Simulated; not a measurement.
# Co4Ta8, r2SCAN: a self-consistent calculation at fixed positions

Program: an electronic-structure code (development build), plane waves with its own PAW datasets. The cell is a slab in vacuum. It was generated, and needn't be a real material.

## Input

Lengths are in Å, energies in eV and positions fractional. Keys for the starting density, mixing and convergence are left out.

```yaml
crystal:
  lattice:
    - [5.064577, 0.0, 0.0]
    - [2.52448, -4.379581, 0.0]
    - [0.0, 0.0, 20.366563]
  atoms:
    - { symbol: Co, position: [0.999605, 0.074796, 0.082299] }
    - { symbol: Co, position: [0.991973, 0.629208, 0.289866] }
    - { symbol: Co, position: [0.963016, 0.582646, 0.077787] }
    - { symbol: Co, position: [0.991717, 0.079295, 0.297275] }
    - { symbol: Ta, position: [0.502189, 0.528832, 0.03291] }
    - { symbol: Ta, position: [0.484012, 0.07621, 0.264653] }
    - { symbol: Ta, position: [0.193301, 0.682256, 0.19197] }
    - { symbol: Ta, position: [0.180405, 0.208556, 0.402208] }
    - { symbol: Ta, position: [0.438837, 0.131557, 0.09873] }
    - { symbol: Ta, position: [0.461338, 0.623424, 0.336644] }
    - { symbol: Ta, position: [0.815786, 0.377392, 0.171974] }
    - { symbol: Ta, position: [0.788482, 0.994921, 0.405685] }
kpoints:
  mp_grid: { grid: [4, 4, 1], shift: [0.5, 0.0, 0.0] }
magnetization:
  spin_polarized: false
scf:
  occupations: { method: gaussian, width: 0.0281 }
  lower_state_search: "off"
hamiltonian:
  pseudopotentials: { kind: paw }
  xc: r2scan
basis:
  ecutwfc: 500
```

## Result

- Free energy: -100070.2859 eV per cell, -8339.1905 eV per atom (its zero depends on the PAW datasets)
- Energy extrapolated to zero smearing: -100070.2832 eV per cell
- Valence electrons: 172
- k-points at the start of the run: 8
- Spin: not polarised

Electrons near each atom are the smooth valence density's integral over a sphere (radii in Å: Co 1.39, Ta 1.40). The spheres may overlap, only waves up to 11 Å⁻¹ are summed, and the values aren't ionic charges.

| Atom | Electrons |
|---|---|
| Co 1 | 17.22 |
| Co 2 | 17.27 |
| Co 3 | 17.05 |
| Co 4 | 17.27 |
| Ta 5 | 11.12 |
| Ta 6 | 11.14 |
| Ta 7 | 11.20 |
| Ta 8 | 11.17 |
| Ta 9 | 11.28 |
| Ta 10 | 11.10 |
| Ta 11 | 11.25 |
| Ta 12 | 11.12 |

Long-wave Fourier components of the smooth valence density, as its integral over the cell times exp(-iG·r), in electrons:

| h k l | d, Å | Re | Im |
|---|---|---|---|
| 0 0 1 | 20.367 | 25.1 | -120 |
| 0 0 2 | 10.183 | -20.3 | -9.64 |
| 0 0 3 | 6.789 | 29.7 | -32.9 |
| 0 0 4 | 5.092 | -14.5 | -47.5 |
| 1 0 0 | 4.388 | 35.3 | -1.24 |
| 1 1 0 | 4.381 | 6.28 | 3.08 |
| 0 1 0 | 4.380 | 3.11 | -5.30 |
| 1 0 1 | 4.289 | 3.02 | -26.5 |
| 1 0 -1 | 4.289 | 7.42 | 29.6 |
| 1 1 1 | 4.283 | 7.82 | -6.95 |
| 1 1 -1 | 4.283 | 0.28 | 0.17 |
| 0 1 1 | 4.282 | -17.2 | -4.28 |
| 0 1 -1 | 4.282 | -14.5 | 4.36 |
| 0 0 5 | 4.073 | -31.4 | -23.4 |

This state isn't known to be the ground state.
